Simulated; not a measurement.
# Ta2Rb2H2, PBE +U with spin-orbit coupling: a self-consistent calculation at fixed positions

Program: an electronic-structure code (development build), plane waves with its own PAW datasets. The cell is a known structure type with other elements put in, at an estimated volume. It was generated, and needn't be a real material.

## Input

Lengths are in Å, energies in eV and positions fractional. Keys for the starting density, mixing and convergence are left out.

```yaml
crystal:
  lattice:
    - [4.293296, 0.0, 0.0]
    - [0.0, 4.293296, 0.0]
    - [0.0, 0.0, 7.072116]
  atoms:
    - { symbol: Ta, position: [0.25, 0.25, 0.6526] }
    - { symbol: Ta, position: [0.75, 0.75, 0.3474] }
    - { symbol: Rb, position: [0.25, 0.25, 0.2091] }
    - { symbol: Rb, position: [0.75, 0.75, 0.7909] }
    - { symbol: H, position: [0.75, 0.25, 0.0] }
    - { symbol: H, position: [0.25, 0.75, 0.0] }
kpoints:
  mp_grid: { grid: [4, 4, 3], shift: [0.5, 0.5, 0.0] }
magnetization:
  noncollinear: true
  spin_orbit: true
scf:
  occupations: { method: fermi_dirac }
hamiltonian:
  pseudopotentials: { kind: paw_fr }
  xc: pbe
  hubbard:
    projectors: all-electron-ortho-atomic
    sites: [{ species: Ta, l: d, u_eff: 5.51 }]
basis:
  ecutwfc: 420
```

## Result

- Free energy: -26456.8788 eV per cell, -4409.4798 eV per atom (its zero depends on the PAW datasets)
- Energy extrapolated to zero smearing: -26456.8307 eV per cell
- Valence electrons: 46
- k-points at the start of the run: 6
- Spin: spinor wavefunctions, with every site's spin moment under 0.01 μB

Electrons near each atom are the smooth valence density's integral over a sphere (radii in Å: Ta 1.40, Rb 1.40, H 0.66). The spheres may overlap, only waves up to 11 Å⁻¹ are summed, and the values aren't ionic charges.

| Atom | Electrons |
|---|---|
| Ta 1 | 10.93 |
| Ta 2 | 10.93 |
| Rb 3 | 7.62 |
| Rb 4 | 7.62 |
| H 5 | 0.59 |
| H 6 | 0.59 |

Eigenvalues of the Hubbard occupation matrices (spin and orbital together):

- Ta 1 5d: 0.04 0.04 0.04 0.04 0.05 0.05 0.89 0.89 0.92 0.92
- Ta 2 5d: 0.04 0.04 0.04 0.04 0.05 0.05 0.89 0.89 0.92 0.92

Long-wave Fourier components of the smooth valence density, as its integral over the cell times exp(-iG·r), in electrons:

| h k l | d, Å | Re | Im |
|---|---|---|---|
| 0 0 1 | 7.072 | -7.07 | 0.00 |
| 0 1 1 | 3.670 | 3.04 | 0.00 |
| 0 1 -1 | 3.670 | -3.04 | 0.00 |
| 1 0 1 | 3.670 | 3.04 | 0.00 |
| 1 0 -1 | 3.670 | -3.04 | 0.00 |
| 0 0 2 | 3.536 | -12.0 | 0.00 |
| 1 1 0 | 3.036 | -20.1 | 0.00 |
| 1 -1 0 | 3.036 | 20.1 | 0.00 |
| 1 1 1 | 2.790 | 6.47 | 0.00 |
| 1 1 -1 | 2.790 | 6.47 | 0.00 |
| 1 -1 1 | 2.790 | -6.47 | 0.00 |
| 1 -1 -1 | 2.790 | -6.47 | 0.00 |
| 0 1 2 | 2.729 | -14.7 | 0.00 |
| 0 1 -2 | 2.729 | 14.7 | 0.00 |

A later search on this cell and these settings reached a lower state, so the state above isn't the ground state.
